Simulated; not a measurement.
# K2Se2Na2, PBE: a self-consistent calculation at fixed positions

Program: an electronic-structure code (development build), plane waves with its own PAW datasets. The cell is a known structure type with other elements put in, at an estimated volume. It was generated, and needn't be a real material.

## Input

Lengths are in Å, energies in eV and positions fractional. Keys for the starting density, mixing and convergence are left out.

```yaml
crystal:
  lattice:
    - [4.901138, 0.0, 0.0]
    - [0.0, 4.901138, 0.0]
    - [0.0, 0.0, 7.942987]
  atoms:
    - { symbol: K, position: [0.25, 0.25, 0.65] }
    - { symbol: K, position: [0.75, 0.75, 0.35] }
    - { symbol: Se, position: [0.25, 0.25, 0.21] }
    - { symbol: Se, position: [0.75, 0.75, 0.79] }
    - { symbol: Na, position: [0.75, 0.25, 0.0] }
    - { symbol: Na, position: [0.25, 0.75, 0.0] }
kpoints:
  mp_grid: { grid: [4, 4, 3], shift: [0.0, 0.0, 0.0] }
magnetization:
  spin_polarized: false
scf:
  occupations: { method: fermi_dirac }
  lower_state_search: "off"
hamiltonian:
  pseudopotentials: { kind: paw }
  xc: pbe
basis:
  ecutwfc: 420
```

## Result

- Free energy: -16993.1284 eV per cell, -2832.1881 eV per atom (its zero depends on the PAW datasets)
- Energy extrapolated to zero smearing: -16993.1284 eV per cell
- Valence electrons: 68
- k-points at the start of the run: 12
- Spin: not polarised

Electrons near each atom are the smooth valence density's integral over a sphere (radii in Å: K 1.40, Se 1.40, Na 1.40). The spheres may overlap, only waves up to 11 Å⁻¹ are summed, and the values aren't ionic charges.

| Atom | Electrons |
|---|---|
| K 1 | 7.81 |
| K 2 | 7.81 |
| Se 3 | 14.98 |
| Se 4 | 14.98 |
| Na 5 | 8.28 |
| Na 6 | 8.28 |

Long-wave Fourier components of the smooth valence density, as the integral over the cell of the density times exp(-iG·r), in electrons:

| h k l | d, Å | Re | Im |
|---|---|---|---|
| 0 0 1 | 7.943 | 15.0 | 0.00 |
| 0 1 1 | 4.171 | -15.2 | 0.00 |
| 0 1 -1 | 4.171 | 15.2 | 0.00 |
| 1 0 1 | 4.171 | -15.2 | 0.00 |
| 1 0 -1 | 4.171 | 15.2 | 0.00 |
| 0 0 2 | 3.971 | -11.7 | 0.00 |
| 1 1 0 | 3.466 | -21.2 | 0.00 |
| 1 -1 0 | 3.466 | 21.2 | 0.00 |
| 1 1 1 | 3.176 | 14.3 | 0.00 |
| 1 1 -1 | 3.176 | 14.3 | 0.00 |
| 1 -1 1 | 3.176 | -14.3 | 0.00 |
| 1 -1 -1 | 3.176 | -14.3 | 0.00 |
| 0 1 2 | 3.086 | -20.6 | 0.00 |
| 0 1 -2 | 3.086 | 20.6 | 0.00 |

This state isn't known to be the ground state.
